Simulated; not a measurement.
# F6K2Ir, a composed functional: a self-consistent calculation at fixed positions

Program: an electronic-structure code (development build), plane waves with its own PAW datasets. The cell is strained, with displaced atoms. It was generated, and needn't be a real material.

## Input

Lengths are in Å, energies in eV and positions fractional. Keys for the starting density, mixing and convergence are left out.

```yaml
crystal:
  lattice:
    - [5.868938, -0.022273, 0.075922]
    - [-2.953758, 5.095344, -0.108482]
    - [0.060994, -0.06542, 4.68521]
  atoms:
    - { symbol: F, position: [0.130347, 0.802573, 0.23504] }
    - { symbol: F, position: [0.180142, 0.367784, 0.20568] }
    - { symbol: F, position: [0.625956, 0.761739, 0.19555] }
    - { symbol: F, position: [0.85215, 0.175529, 0.792513] }
    - { symbol: F, position: [0.334699, 0.130767, 0.761216] }
    - { symbol: F, position: [0.821635, 0.66915, 0.811994] }
    - { symbol: K, position: [0.345077, 0.641093, 0.684597] }
    - { symbol: K, position: [0.706182, 0.336317, 0.275913] }
    - { symbol: Ir, position: [0.017432, 0.99595, 0.972045] }
kpoints:
  mp_grid: { grid: [4, 4, 4], shift: [0.0, 0.5, 0.5] }
magnetization:
  spin_polarized: false
scf:
  occupations: { method: fermi_dirac }
  lower_state_search: "off"
hamiltonian:
  pseudopotentials: { kind: paw }
  xc: { exchange: r2scan, correlation: pbesol }
basis:
  ecutwfc: 500
```

## Result

- Free energy: -19923.9255 eV per cell, -2213.7695 eV per atom (its zero depends on the PAW datasets)
- Energy extrapolated to zero smearing: -19923.7968 eV per cell
- Valence electrons: 77
- k-points at the start of the run: 32
- Spin: not polarised

Electrons near each atom are the smooth valence density's integral over a sphere (radii in Å: F 0.96, K 1.40, Ir 1.40). The spheres may overlap, only waves up to 11 Å⁻¹ are summed, and the values aren't ionic charges.

| Atom | Electrons |
|---|---|
| F 1 | 6.71 |
| F 2 | 6.70 |
| F 3 | 6.68 |
| F 4 | 6.73 |
| F 5 | 6.76 |
| F 6 | 6.82 |
| K 7 | 7.83 |
| K 8 | 7.82 |
| Ir 9 | 16.24 |

Long-wave Fourier components of the smooth valence density, as the integral over the cell of the density times exp(-iG·r), in electrons:

| h k l | d, Å | Re | Im |
|---|---|---|---|
| 1 -1 0 | 5.097 | 13.0 | -0.62 |
| 0 1 0 | 5.083 | 7.83 | 2.79 |
| 1 0 0 | 5.066 | 13.6 | -1.09 |
| 0 0 1 | 4.683 | 18.1 | 1.51 |
| 1 -1 1 | 3.513 | 14.7 | 2.17 |
| 0 1 -1 | 3.492 | 9.18 | -6.10 |
| 1 0 1 | 3.453 | 13.5 | 3.01 |
| 1 0 -1 | 3.424 | 13.3 | 1.45 |
| 0 1 1 | 3.397 | 14.2 | 7.70 |
| 1 -1 -1 | 3.388 | 13.6 | -4.57 |
| 1 -2 0 | 2.943 | 6.76 | -11.7 |
| 2 -1 0 | 2.934 | 7.84 | -4.45 |
| 1 1 0 | 2.925 | 9.41 | -3.84 |
| 2 -2 0 | 2.549 | -11.7 | 0.91 |

This state isn't known to be the ground state.
